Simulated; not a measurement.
# Ni4Na3Ti4, PBE: a self-consistent calculation at fixed positions

Program: an electronic-structure code (development build), plane waves with its own PAW datasets. The cell is a crystal's, with a point defect. It was generated, and needn't be a real material.

## Input

Lengths are in Å, energies in eV and positions fractional. Keys for the starting density, mixing and convergence are left out.

```yaml
crystal:
  lattice:
    - [6.45242, -0.006396, 0.012814]
    - [-0.0073, 7.364838, 0.001803]
    - [0.007648, 0.000943, 3.84238]
  atoms:
    - { symbol: Ni, position: [0.122896, 0.557666, 0.247024] }
    - { symbol: Ni, position: [0.866621, 0.408829, 0.738353] }
    - { symbol: Ni, position: [0.630926, 0.938007, 0.240965] }
    - { symbol: Ni, position: [0.35573, 0.071328, 0.81196] }
    - { symbol: Na, position: [0.772646, 0.604098, 0.254783] }
    - { symbol: Na, position: [0.2527, 0.867675, 0.274297] }
    - { symbol: Na, position: [0.737343, 0.116265, 0.794479] }
    - { symbol: Ti, position: [0.025397, 0.190469, 0.342651] }
    - { symbol: Ti, position: [0.972746, 0.843338, 0.749745] }
    - { symbol: Ti, position: [0.548346, 0.312361, 0.240149] }
    - { symbol: Ti, position: [0.510839, 0.677218, 0.710756] }
kpoints:
  mp_grid: { grid: [3, 3, 5], shift: [0.0, 0.0, 0.5] }
magnetization:
  spin_polarized: false
scf:
  occupations: { method: fermi_dirac }
  lower_state_search: "off"
hamiltonian:
  pseudopotentials: { kind: paw }
  xc: pbe
basis:
  ecutwfc: 420
```

## Result

- Free energy: -37805.9933 eV per cell, -3436.9085 eV per atom (its zero depends on the PAW datasets)
- Energy extrapolated to zero smearing: -37805.7177 eV per cell
- Valence electrons: 147
- k-points at the start of the run: 23
- Spin: not polarised

Electrons near each atom are the smooth valence density's integral over a sphere (radii in Å: Ni 1.38, Na 1.40, Ti 1.40). The spheres may overlap, only waves up to 11 Å⁻¹ are summed, and the values aren't ionic charges.

| Atom | Electrons |
|---|---|
| Ni 1 | 17.32 |
| Ni 2 | 17.56 |
| Ni 3 | 17.54 |
| Ni 4 | 17.43 |
| Na 5 | 9.04 |
| Na 6 | 8.92 |
| Na 7 | 9.13 |
| Ti 8 | 10.69 |
| Ti 9 | 10.65 |
| Ti 10 | 10.60 |
| Ti 11 | 10.58 |

Long-wave Fourier components of the smooth valence density, as its integral over the cell times exp(-iG·r), in electrons:

| h k l | d, Å | Re | Im |
|---|---|---|---|
| 0 1 0 | 7.365 | 7.18 | 0.24 |
| 1 0 0 | 6.452 | 2.11 | 12.0 |
| 1 -1 0 | 4.858 | -29.8 | -4.97 |
| 1 1 0 | 4.848 | -17.7 | -8.38 |
| 0 0 1 | 3.842 | 0.11 | -7.42 |
| 0 2 0 | 3.682 | 18.7 | -3.07 |
| 0 1 1 | 3.407 | 17.3 | 5.83 |
| 0 1 -1 | 3.406 | -4.73 | -9.28 |
| 1 0 1 | 3.307 | -14.2 | -0.61 |
| 1 0 -1 | 3.296 | -0.65 | -1.84 |
| 2 0 0 | 3.226 | 2.58 | -4.66 |
| 1 -2 0 | 3.201 | 15.9 | -5.23 |
| 1 2 0 | 3.196 | -14.3 | 2.97 |
| 1 -1 1 | 3.018 | 12.6 | -3.86 |

This state isn't known to be the ground state.
